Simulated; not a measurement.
# LuCH3Cl, r2SCAN: a self-consistent calculation at fixed positions

Program: an electronic-structure code (development build), plane waves with its own PAW datasets. The system is an isolated atom, molecule or cluster in a periodic box.

## Input

Lengths are in Å, energies in eV and positions fractional. Keys for the starting density, mixing and convergence are left out.

```yaml
crystal:
  lattice:
    - [9.758409, 0.0, 0.0]
    - [0.0, 10.890374, 0.0]
    - [0.0, 0.0, 13.251852]
  atoms:
    - { symbol: Lu, position: [0.445451241, 0.543040738, 0.524800278] }
    - { symbol: C, position: [0.488261651, 0.456015141, 0.351281386] }
    - { symbol: H, position: [0.431384679, 0.504977613, 0.295079499] }
    - { symbol: H, position: [0.599284106, 0.46302565, 0.332623894] }
    - { symbol: H, position: [0.460592964, 0.359064792, 0.349395248] }
    - { symbol: Cl, position: [0.400715894, 0.640935208, 0.704920501] }
kpoints:
  mp_grid: { grid: [1, 1, 1], shift: [0.0, 0.0, 0.0] }
magnetization:
  spin_polarized: true
scf:
  occupations: { method: fermi_dirac }
hamiltonian:
  pseudopotentials: { kind: paw }
  xc: r2scan
basis:
  ecutwfc: 500
```

## Result

- Free energy: -16127.1711 eV per cell, -2687.8618 eV per atom (its zero depends on the PAW datasets)
- Energy extrapolated to zero smearing: -16127.1708 eV per cell
- Valence electrons: 39
- k-points at the start of the run: 1
- Spin: collinear
- Total spin moment of the cell: about 1.0 μB

Electrons near each atom are the smooth valence density's integral over a sphere (radii in Å: Lu 1.40, C 1.06, H 0.66, Cl 1.28). The spheres may overlap, only waves up to 11 Å⁻¹ are summed, and the values aren't ionic charges. The spin moments are the program's own, from other spheres that don't overlap.

| Atom | Electrons | Spin moment, μB |
|---|---|---|
| Lu 1 | 22.59 | 0.19 |
| C 2 | 4.36 | 0.01 |
| H 3 | 0.89 | 0.00 |
| H 4 | 0.84 | 0.00 |
| H 5 | 0.87 | 0.00 |
| Cl 6 | 6.18 | 0.00 |

Long-wave Fourier components of the smooth valence density, as its integral over the cell times exp(-iG·r), in electrons:

| h k l | d, Å | Re | Im |
|---|---|---|---|
| 0 0 1 | 13.252 | -29.3 | 4.64 |
| 0 1 0 | 10.890 | -33.5 | 9.64 |
| 1 0 0 | 9.758 | -34.2 | -12.2 |
| 0 1 1 | 8.414 | 18.8 | -8.63 |
| 0 1 -1 | 8.414 | 34.0 | -4.10 |
| 1 0 1 | 7.858 | 30.8 | 5.69 |
| 1 0 -1 | 7.858 | 21.6 | 11.9 |
| 1 1 0 | 7.268 | 34.6 | 2.14 |
| 1 -1 0 | 7.268 | 24.9 | 17.9 |
| 0 0 2 | 6.626 | 13.2 | -4.44 |
| 1 1 1 | 6.372 | -23.5 | 2.22 |
| 1 1 -1 | 6.372 | -29.6 | -6.83 |
| 1 -1 1 | 6.372 | -30.4 | -15.0 |
| 1 -1 -1 | 6.372 | -11.9 | -11.7 |

This state isn't known to be the ground state.
